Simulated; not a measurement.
# Sb8Ba8Zn4, r2SCAN: a self-consistent calculation at fixed positions

Program: an electronic-structure code (development build), plane waves with its own PAW datasets. The cell is a crystal's, with a point defect. It was generated, and needn't be a real material.

## Input

Lengths are in Å, energies in eV and positions fractional. Keys for the starting density, mixing and convergence are left out.

```yaml
crystal:
  lattice:
    - [-7.624049, 3.718553, 10.791324]
    - [-0.013094, -7.432647, -0.010399]
    - [7.022275, 3.734221, 3.184372]
  atoms:
    - { symbol: Sb, position: [0.300015, 0.327724, 0.02998] }
    - { symbol: Ba, position: [0.825111, 0.890074, 0.558585] }
    - { symbol: Ba, position: [0.185809, 0.112198, 0.475454] }
    - { symbol: Ba, position: [0.672139, 0.582762, 0.946323] }
    - { symbol: Ba, position: [0.070927, 0.725389, 0.789828] }
    - { symbol: Ba, position: [0.544282, 0.209862, 0.299949] }
    - { symbol: Ba, position: [0.437098, 0.775195, 0.677236] }
    - { symbol: Ba, position: [0.930164, 0.307263, 0.201765] }
    - { symbol: Sb, position: [0.446535, 0.28947, 0.635621] }
    - { symbol: Sb, position: [0.957241, 0.753567, 0.146985] }
    - { symbol: Sb, position: [0.054794, 0.204451, 0.810297] }
    - { symbol: Sb, position: [0.556062, 0.721736, 0.30614] }
    - { symbol: Sb, position: [0.186989, 0.612921, 0.426901] }
    - { symbol: Ba, position: [0.693292, 0.108738, 0.922366] }
    - { symbol: Sb, position: [0.307527, 0.904953, 0.090419] }
    - { symbol: Sb, position: [0.816653, 0.379771, 0.590954] }
    - { symbol: Zn, position: [0.366025, 0.843956, 0.36879] }
    - { symbol: Zn, position: [0.865567, 0.341564, 0.859095] }
    - { symbol: Zn, position: [0.137433, 0.659341, 0.124328] }
    - { symbol: Zn, position: [0.629863, 0.117203, 0.609663] }
kpoints:
  mp_grid: { grid: [2, 3, 3], shift: [0.0, 0.0, 0.5] }
magnetization:
  spin_polarized: false
scf:
  occupations: { method: cold, width: 0.053 }
  lower_state_search: "off"
hamiltonian:
  pseudopotentials: { kind: paw }
  xc: r2scan
basis:
  ecutwfc: 500
```

## Result

- Free energy: -113021.4155 eV per cell, -5651.0708 eV per atom (its zero depends on the PAW datasets)
- Energy extrapolated to zero smearing: -113021.4144 eV per cell
- Valence electrons: 248
- k-points at the start of the run: 10
- Spin: not polarised

Electrons near each atom are the smooth valence density's integral over a sphere (radii in Å: Sb 1.40, Ba 1.40, Zn 1.40). The spheres may overlap, only waves up to 11 Å⁻¹ are summed, and the values aren't ionic charges.

| Atom | Electrons |
|---|---|
| Sb 1 | 12.76 |
| Ba 2 | 7.36 |
| Ba 3 | 7.35 |
| Ba 4 | 7.38 |
| Ba 5 | 7.36 |
| Ba 6 | 7.40 |
| Ba 7 | 7.36 |
| Ba 8 | 7.37 |
| Sb 9 | 13.16 |
| Sb 10 | 13.15 |
| Sb 11 | 13.12 |
| Sb 12 | 13.10 |
| Sb 13 | 13.14 |
| Ba 14 | 7.54 |
| Sb 15 | 13.15 |
| Sb 16 | 13.21 |
| Zn 17 | 11.14 |
| Zn 18 | 11.44 |
| Zn 19 | 11.17 |
| Zn 20 | 11.28 |

Long-wave Fourier components of the smooth valence density, as its integral over the cell times exp(-iG·r), in electrons:

| h k l | d, Å | Re | Im |
|---|---|---|---|
| 1 0 0 | 12.974 | 1.37 | -13.2 |
| 0 0 1 | 7.563 | -3.01 | -1.65 |
| 1 0 -1 | 7.149 | 54.4 | -15.4 |
| 0 1 -1 | 6.605 | -59.0 | 0.42 |
| 1 -1 0 | 6.585 | -43.9 | -5.30 |
| 2 0 0 | 6.487 | 0.30 | 5.76 |
| 1 -1 1 | 6.347 | 7.26 | -0.70 |
| 0 1 0 | 6.323 | -4.00 | -2.79 |
| 1 0 1 | 6.055 | -2.34 | 0.09 |
| 1 1 -1 | 5.513 | -9.73 | -9.34 |
| 2 -1 0 | 5.505 | -10.9 | -5.87 |
| 2 0 -1 | 5.461 | -2.81 | 2.91 |
| 2 -1 1 | 5.089 | 3.10 | 0.30 |
| 1 1 0 | 5.074 | 6.36 | -3.35 |

This state isn't known to be the ground state.
